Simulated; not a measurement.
# La3In, a composed functional: a self-consistent calculation at fixed positions

Program: an electronic-structure code (development build), plane waves with its own PAW datasets. The cell matches entry 1538091 of the Crystallography Open Database, at 0.997 times its volume per atom.

## Input

Lengths are in Å, energies in eV and positions fractional. Keys for the starting density, mixing and convergence are left out.

```yaml
crystal:
  lattice:
    - [5.105136, 0.0, 0.0]
    - [0.0, 5.105136, 0.0]
    - [0.0, 0.0, 5.105136]
  atoms:
    - { symbol: La, position: [0.0, 0.5, 0.5] }
    - { symbol: La, position: [0.5, 0.0, 0.5] }
    - { symbol: La, position: [0.5, 0.5, 0.0] }
    - { symbol: In, position: [0.0, 0.0, 0.0] }
kpoints:
  mp_grid: { grid: [2, 2, 2], shift: [0, 0, 0] }
magnetization:
  spin_polarized: false
scf:
  occupations: { method: fermi_dirac, width: 0.1369 }
hamiltonian:
  pseudopotentials: { kind: paw }
  xc: { exchange: pbe, correlation: pbe, exx: { coeff: 0.36 } }
basis:
  ecutwfc: 420
```

## Result

The hybrid ran on the mesh above. Its free energy and density were then corrected to a 4×4×4 mesh, by adding the change that a PBE run showed between the two meshes.

- Free energy: -24368.4001 eV per cell, -6092.1000 eV per atom (its zero depends on the PAW datasets)
- Valence electrons: 46
- k-points at the start of the run: 4
- Spin: not polarised

Electrons near each atom are the smooth valence density's integral over a sphere (radii in Å: La 1.40, In 1.40). The spheres may overlap, only waves up to 11 Å⁻¹ are summed, and the values aren't ionic charges.

| Atom | Electrons |
|---|---|
| La 1 | 8.17 |
| La 2 | 8.17 |
| La 3 | 8.17 |
| In 4 | 11.47 |

Long-wave Fourier components of the smooth valence density, as its integral over the cell times exp(-iG·r), in electrons:

| h k l | d, Å | Re | Im |
|---|---|---|---|
| 0 0 1 | 5.105 | 3.17 | 0.00 |
| 0 1 0 | 5.105 | 3.17 | 0.00 |
| 1 0 0 | 5.105 | 3.17 | 0.00 |
| 0 1 1 | 3.610 | 3.79 | 0.00 |
| 0 1 -1 | 3.610 | 3.79 | 0.00 |
| 1 0 1 | 3.610 | 3.79 | 0.00 |
| 1 0 -1 | 3.610 | 3.79 | 0.00 |
| 1 1 0 | 3.610 | 3.79 | 0.00 |
| 1 -1 0 | 3.610 | 3.79 | 0.00 |
| 1 1 1 | 2.947 | 18.6 | 0.00 |
| 1 1 -1 | 2.947 | 18.6 | 0.00 |
| 1 -1 1 | 2.947 | 18.6 | 0.00 |
| 1 -1 -1 | 2.947 | 18.6 | 0.00 |
| 0 0 2 | 2.553 | 15.0 | 0.00 |

This state isn't known to be the ground state.
